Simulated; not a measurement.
# Ir3TeSi2, PBE: a self-consistent calculation at fixed positions

Program: an electronic-structure code (development build), plane waves with its own PAW datasets. The cell is a known structure type with other elements put in, then strained and with its atoms displaced. It was generated, and needn't be a real material.

## Input

Lengths are in Å, energies in eV and positions fractional. Keys for the starting density, mixing and convergence are left out.

```yaml
crystal:
  lattice:
    - [2.871478, 4.949431, 0.077722]
    - [-2.925452, 4.980593, 0.149278]
    - [-0.042395, 0.077649, 3.500682]
  atoms:
    - { symbol: Ir, position: [0.503318, 0.496857, 0.483935] }
    - { symbol: Ir, position: [0.499981, 5.2e-05, 0.50218] }
    - { symbol: Ir, position: [0.005863, 0.491676, 0.502449] }
    - { symbol: Te, position: [0.00326, 0.999914, 0.998733] }
    - { symbol: Si, position: [0.327682, 0.328246, 0.004917] }
    - { symbol: Si, position: [0.665867, 0.662525, 0.994502] }
kpoints:
  mp_grid: { grid: [4, 4, 5], shift: [0.0, 0.5, 0.0] }
magnetization:
  spin_polarized: false
scf:
  occupations: { method: fermi_dirac }
  lower_state_search: "off"
hamiltonian:
  pseudopotentials: { kind: paw }
  xc: pbe
basis:
  ecutwfc: 420
```

## Result

- Free energy: -44056.9349 eV per cell, -7342.8225 eV per atom (its zero depends on the PAW datasets)
- Energy extrapolated to zero smearing: -44056.8483 eV per cell
- Valence electrons: 75
- k-points at the start of the run: 40
- Spin: not polarised

Electrons near each atom are the smooth valence density's integral over a sphere (radii in Å: Ir 1.40, Te 1.40, Si 1.40). The spheres may overlap, only waves up to 11 Å⁻¹ are summed, and the values aren't ionic charges.

| Atom | Electrons |
|---|---|
| Ir 1 | 16.20 |
| Ir 2 | 16.18 |
| Ir 3 | 16.22 |
| Te 4 | 13.76 |
| Si 5 | 4.18 |
| Si 6 | 4.13 |

Long-wave Fourier components of the smooth valence density, as its integral over the cell times exp(-iG·r), in electrons:

| h k l | d, Å | Re | Im |
|---|---|---|---|
| 0 1 0 | 5.026 | -3.59 | -1.07 |
| 1 0 0 | 4.983 | -3.53 | -0.54 |
| 1 1 0 | 4.961 | -3.65 | -0.60 |
| 0 0 1 | 3.497 | -20.5 | -0.74 |
| 0 1 1 | 2.931 | 17.6 | 1.73 |
| 1 1 1 | 2.921 | 17.8 | -1.28 |
| 1 -1 0 | 2.898 | 1.19 | 0.27 |
| 1 2 0 | 2.885 | 1.13 | 0.47 |
| 1 0 1 | 2.865 | 17.4 | 1.02 |
| 2 1 0 | 2.860 | 1.12 | 0.22 |
| 1 0 -1 | 2.860 | 17.4 | -1.10 |
| 0 1 -1 | 2.814 | 17.2 | -0.36 |
| 1 1 -1 | 2.800 | 17.1 | 1.10 |
| 0 2 0 | 2.513 | 31.7 | 1.13 |

This state isn't known to be the ground state.
